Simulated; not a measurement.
# H7N4Na4, PBE: a self-consistent calculation at fixed positions

Program: an electronic-structure code (development build), plane waves with its own PAW datasets. The cell is a crystal's, with a point defect. It was generated, and needn't be a real material.

## Input

Lengths are in Å, energies in eV and positions fractional. Keys for the starting density, mixing and convergence are left out.

```yaml
crystal:
  lattice:
    - [-4.3279, 0.014354, 3.936244]
    - [4.347598, -0.025385, 3.958112]
    - [-0.013366, 5.097829, 3.940024]
  atoms:
    - { symbol: H, position: [0.334924, 0.412678, 0.884079] }
    - { symbol: H, position: [0.577499, 0.673831, 0.119146] }
    - { symbol: H, position: [0.779766, 0.71252, 0.890689] }
    - { symbol: H, position: [0.417242, 0.832119, 0.618384] }
    - { symbol: H, position: [0.451262, 0.030213, 0.388162] }
    - { symbol: H, position: [0.172902, 0.579822, 0.386805] }
    - { symbol: H, position: [0.964008, 0.54288, 0.619087] }
    - { symbol: "N", position: [0.228514, 0.233816, 0.01034] }
    - { symbol: "N", position: [0.762771, 0.766864, 0.997511] }
    - { symbol: "N", position: [0.509543, 0.009161, 0.514338] }
    - { symbol: "N", position: [0.988117, 0.482387, 0.504352] }
    - { symbol: Na, position: [0.852078, 0.853857, 0.295893] }
    - { symbol: Na, position: [0.148528, 0.14644, 0.707338] }
    - { symbol: Na, position: [0.885858, 0.39595, 0.214344] }
    - { symbol: Na, position: [0.607932, 0.109568, 0.793857] }
kpoints:
  mp_grid: { grid: [4, 4, 4], shift: [0.5, 0.5, 0.5] }
magnetization:
  spin_polarized: false
scf:
  occupations: { method: fermi_dirac }
  lower_state_search: "off"
hamiltonian:
  pseudopotentials: { kind: paw }
  xc: pbe
basis:
  ecutwfc: 420
```

## Result

- Free energy: -7593.2054 eV per cell, -506.2137 eV per atom (its zero depends on the PAW datasets)
- Energy extrapolated to zero smearing: -7593.0977 eV per cell
- Valence electrons: 63
- k-points at the start of the run: 32
- Spin: not polarised

Electrons near each atom are the smooth valence density's integral over a sphere (radii in Å: H 0.66, N 1.02, Na 1.40). The spheres may overlap, only waves up to 11 Å⁻¹ are summed, and the values aren't ionic charges.

| Atom | Electrons |
|---|---|
| H 1 | 1.10 |
| H 2 | 1.09 |
| H 3 | 1.38 |
| H 4 | 1.18 |
| H 5 | 1.07 |
| H 6 | 1.09 |
| H 7 | 1.21 |
| N 8 | 4.89 |
| N 9 | 5.51 |
| N 10 | 5.41 |
| N 11 | 5.43 |
| Na 12 | 8.42 |
| Na 13 | 8.47 |
| Na 14 | 8.43 |
| Na 15 | 8.45 |

Long-wave Fourier components of the smooth valence density, as its integral over the cell times exp(-iG·r), in electrons:

| h k l | d, Å | Re | Im |
|---|---|---|---|
| 0 0 1 | 5.103 | -1.00 | 0.74 |
| 0 1 0 | 5.096 | 8.99 | -8.49 |
| 1 0 1 | 5.067 | 9.38 | -8.40 |
| 0 1 1 | 5.060 | 9.59 | 9.93 |
| 1 0 0 | 5.050 | 9.03 | 10.1 |
| 1 -1 0 | 4.338 | -0.61 | 0.38 |
| 1 1 1 | 3.947 | 0.45 | -0.47 |
| 1 -1 1 | 3.320 | 11.1 | -0.07 |
| 1 -1 -1 | 3.290 | 11.1 | 0.40 |
| 1 1 0 | 3.126 | -23.0 | -0.49 |
| 1 1 2 | 3.118 | -24.8 | 0.60 |
| 0 1 -1 | 2.952 | -11.7 | -11.3 |
| 1 0 2 | 2.943 | -11.9 | -11.0 |
| 1 0 -1 | 2.932 | -12.1 | 12.3 |

This state isn't known to be the ground state.
